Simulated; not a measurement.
# Rh5P4Mg, a composed functional: a self-consistent calculation at fixed positions

Program: an electronic-structure code (development build), plane waves with its own PAW datasets. The cell is a crystal's, with a point defect. It was generated, and needn't be a real material.

## Input

Lengths are in Å, energies in eV and positions fractional. Keys for the starting density, mixing and convergence are left out.

```yaml
crystal:
  lattice:
    - [3.577931, 6.196029, 0.000107]
    - [-3.576187, 6.195022, -0.000205]
    - [0.000156, -2.8e-05, 3.58184]
  atoms:
    - { symbol: Rh, position: [0.610548, 0.230592, 0.548497] }
    - { symbol: Rh, position: [0.198691, 0.195656, 0.477446] }
    - { symbol: Rh, position: [0.534513, 0.930949, 0.968157] }
    - { symbol: Rh, position: [0.91446, 0.557675, 0.020076] }
    - { symbol: Rh, position: [0.555532, 0.504096, 0.037346] }
    - { symbol: P, position: [0.331786, 0.305389, 0.010702] }
    - { symbol: Mg, position: [0.012812, 0.986688, 0.008167] }
    - { symbol: P, position: [0.808445, 0.368656, 0.487486] }
    - { symbol: P, position: [0.383234, 0.814916, 0.478724] }
    - { symbol: P, position: [0.828596, 0.801989, 0.469787] }
kpoints:
  mp_grid: { grid: [3, 3, 5], shift: [0.0, 0.0, 0.5] }
magnetization:
  spin_polarized: false
scf:
  occupations: { method: fermi_dirac }
  lower_state_search: "off"
hamiltonian:
  pseudopotentials: { kind: paw }
  xc: { exchange: r2scan, correlation: pbe }
total_charge: -1
basis:
  ecutwfc: 500
```

## Result

- Free energy: -37027.6830 eV per cell, -3702.7683 eV per atom (its zero depends on the PAW datasets)
- Energy extrapolated to zero smearing: -37027.6200 eV per cell
- Valence electrons: 116
- k-points at the start of the run: 23
- Spin: not polarised

Electrons near each atom are the smooth valence density's integral over a sphere (radii in Å: Rh 1.40, P 1.39, Mg 1.40). The spheres may overlap, only waves up to 11 Å⁻¹ are summed, and the values aren't ionic charges.

| Atom | Electrons |
|---|---|
| Rh 1 | 16.77 |
| Rh 2 | 16.67 |
| Rh 3 | 16.60 |
| Rh 4 | 16.55 |
| Rh 5 | 16.63 |
| P 6 | 5.13 |
| Mg 7 | 8.78 |
| P 8 | 5.46 |
| P 9 | 4.84 |
| P 10 | 4.88 |

Long-wave Fourier components of the smooth valence density, as its integral over the cell times exp(-iG·r), in electrons:

| h k l | d, Å | Re | Im |
|---|---|---|---|
| 1 0 0 | 6.196 | -15.5 | 11.9 |
| 1 1 0 | 6.196 | -12.6 | -9.35 |
| 0 1 0 | 6.195 | -1.00 | -15.6 |
| 0 0 1 | 3.582 | 14.8 | -1.61 |
| 2 1 0 | 3.577 | -20.2 | 3.95 |
| 1 -1 0 | 3.577 | 5.32 | -16.5 |
| 1 2 0 | 3.577 | -0.63 | -2.84 |
| 1 0 1 | 3.101 | -3.09 | 6.62 |
| 0 1 -1 | 3.101 | -11.6 | 20.8 |
| 1 1 -1 | 3.101 | 1.60 | -6.46 |
| 1 0 -1 | 3.101 | 1.64 | 15.3 |
| 1 1 1 | 3.101 | -7.38 | -7.12 |
| 0 1 1 | 3.101 | -7.90 | 31.5 |
| 2 0 0 | 3.098 | 20.5 | -14.4 |

This state isn't known to be the ground state.
